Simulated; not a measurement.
# P4U2, r2SCAN +U: a self-consistent calculation at fixed positions

Program: an electronic-structure code (development build), plane waves with its own PAW datasets. The cell matches entry 9008338 of the Crystallography Open Database, at 1.007 times its volume per atom. It carries a charge of -2 e.

## Input

Lengths are in Å, energies in eV and positions fractional. Keys for the starting density, mixing and convergence are left out.

```yaml
crystal:
  lattice:
    - [3.81876442, 0.0, 0.0]
    - [0.0, 3.81876442, 0.0]
    - [0.0, 0.0, 7.7818601]
  atoms:
    - { symbol: P, position: [0.0, 0.0, 0.0] }
    - { symbol: P, position: [0.5, 0.5, 0.0] }
    - { symbol: P, position: [0.5, 0.0, 0.635] }
    - { symbol: P, position: [0.0, 0.5, 0.365] }
    - { symbol: U, position: [0.5, 0.0, 0.28], spin: 2.0 }
    - { symbol: U, position: [0.0, 0.5, 0.72], spin: -2.0 }
kpoints:
  mp_grid: { grid: [5, 5, 3], shift: [0.0, 0.0, 0.5] }
magnetization:
  spin_polarized: true
scf:
  occupations: { method: gaussian, width: 0.0116 }
hamiltonian:
  pseudopotentials: { kind: paw }
  xc: r2scan
  hubbard:
    projectors: all-electron-ortho-atomic
    sites: [{ species: U, l: f, u_eff: 5.27 }]
total_charge: -2
basis:
  ecutwfc: 500
```

## Result

- Free energy: -31207.5220 eV per cell, -5201.2537 eV per atom (its zero depends on the PAW datasets)
- Energy extrapolated to zero smearing: -31207.5220 eV per cell
- Valence electrons: 50
- k-points at the start of the run: 38 (the crystal's symmetry wasn't imposed)
- Spin: collinear
- Total spin moment of the cell: about 0.0 μB

Electrons near each atom are the smooth valence density's integral over a sphere (radii in Å: P 1.39, U 1.40). The spheres may overlap, only waves up to 11 Å⁻¹ are summed, and the values aren't ionic charges. The spin moments are the program's own, from other spheres that don't overlap.

| Atom | Electrons | Spin moment, μB |
|---|---|---|
| P 1 | 4.75 | 0.00 |
| P 2 | 4.75 | 0.00 |
| P 3 | 5.03 | 0.04 |
| P 4 | 5.03 | -0.05 |
| U 5 | 11.33 | 2.54 |
| U 6 | 11.33 | -2.54 |

Long-wave Fourier components of the smooth valence density, as the integral over the cell of the density times exp(-iG·r), in electrons:

| h k l | d, Å | Re | Im |
|---|---|---|---|
| 0 0 1 | 7.782 | -1.66 | 0.00 |
| 0 0 2 | 3.891 | -10.0 | 0.00 |
| 0 1 0 | 3.819 | 0.00 | -0.03 |
| 0 1 1 | 3.428 | 0.01 | -9.77 |
| 0 1 -1 | 3.428 | 0.00 | 9.77 |
| 1 0 1 | 3.428 | 0.01 | 9.76 |
| 1 0 -1 | 3.428 | -0.01 | -9.76 |
| 0 1 2 | 2.725 | 0.00 | 0.45 |
| 0 1 -2 | 2.725 | 0.00 | -0.42 |
| 1 0 2 | 2.725 | 0.00 | -0.43 |
| 1 0 -2 | 2.725 | 0.00 | 0.42 |
| 1 1 0 | 2.700 | -9.34 | 0.01 |
| 1 -1 0 | 2.700 | -9.33 | 0.02 |
| 0 0 3 | 2.594 | 8.98 | 0.00 |

This state isn't known to be the ground state. An open f shell has many self-consistent states, and a run often ends in a higher one.
